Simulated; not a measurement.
# CuZr2Sb3, r2SCAN: a self-consistent calculation at fixed positions

Program: an electronic-structure code (development build), plane waves with its own PAW datasets. The cell matches entry 1526689 of the Crystallography Open Database, at 1.006 times its volume per atom.

## Input

Lengths are in Å, energies in eV and positions fractional. Keys for the starting density, mixing and convergence are left out.

```yaml
crystal:
  lattice:
    - [3.948107, 0.0, 0.0]
    - [0.0, 3.948107, 0.0]
    - [0.0, 0.0, 8.71411]
  atoms:
    - { symbol: Cu, position: [0.0, 0.0, 0.0] }
    - { symbol: Zr, position: [0.0, 0.5, 0.7365] }
    - { symbol: Zr, position: [0.5, 0.0, 0.2635] }
    - { symbol: Sb, position: [0.5, 0.5, 0.0] }
    - { symbol: Sb, position: [0.0, 0.5, 0.3835] }
    - { symbol: Sb, position: [0.5, 0.0, 0.6165] }
kpoints:
  mp_grid: { grid: [5, 5, 2], shift: [0.0, 0.0, 0.0] }
magnetization:
  spin_polarized: false
scf:
  occupations: { method: fermi_dirac, width: 0.101 }
  lower_state_search: "off"
hamiltonian:
  pseudopotentials: { kind: paw }
  xc: r2scan
basis:
  ecutwfc: 500
```

## Result

- Free energy: -34521.8615 eV per cell, -5753.6436 eV per atom (its zero depends on the PAW datasets)
- Energy extrapolated to zero smearing: -34521.7995 eV per cell
- Valence electrons: 88
- k-points at the start of the run: 12
- Spin: not polarised

Electrons near each atom are the smooth valence density's integral over a sphere (radii in Å: Cu 1.40, Zr 1.40, Sb 1.40). The spheres may overlap, only waves up to 11 Å⁻¹ are summed, and the values aren't ionic charges.

| Atom | Electrons |
|---|---|
| Cu 1 | 18.46 |
| Zr 2 | 9.94 |
| Zr 3 | 9.94 |
| Sb 4 | 13.21 |
| Sb 5 | 13.24 |
| Sb 6 | 13.24 |

Long-wave Fourier components of the smooth valence density, as its integral over the cell times exp(-iG·r), in electrons:

| h k l | d, Å | Re | Im |
|---|---|---|---|
| 0 0 1 | 8.714 | 9.67 | 0.00 |
| 0 0 2 | 4.357 | 14.1 | 0.00 |
| 0 1 0 | 3.948 | 5.30 | 0.00 |
| 1 0 0 | 3.948 | 5.30 | 0.00 |
| 0 1 1 | 3.596 | 5.47 | -0.43 |
| 0 1 -1 | 3.596 | 5.47 | 0.43 |
| 1 0 1 | 3.596 | 5.47 | 0.43 |
| 1 0 -1 | 3.596 | 5.47 | -0.43 |
| 0 1 2 | 2.926 | 5.74 | -15.4 |
| 0 1 -2 | 2.926 | 5.74 | 15.4 |
| 1 0 2 | 2.926 | 5.74 | 15.4 |
| 1 0 -2 | 2.926 | 5.74 | -15.4 |
| 0 0 3 | 2.905 | 36.1 | 0.00 |
| 1 1 0 | 2.792 | -4.92 | 0.00 |

This state isn't known to be the ground state.
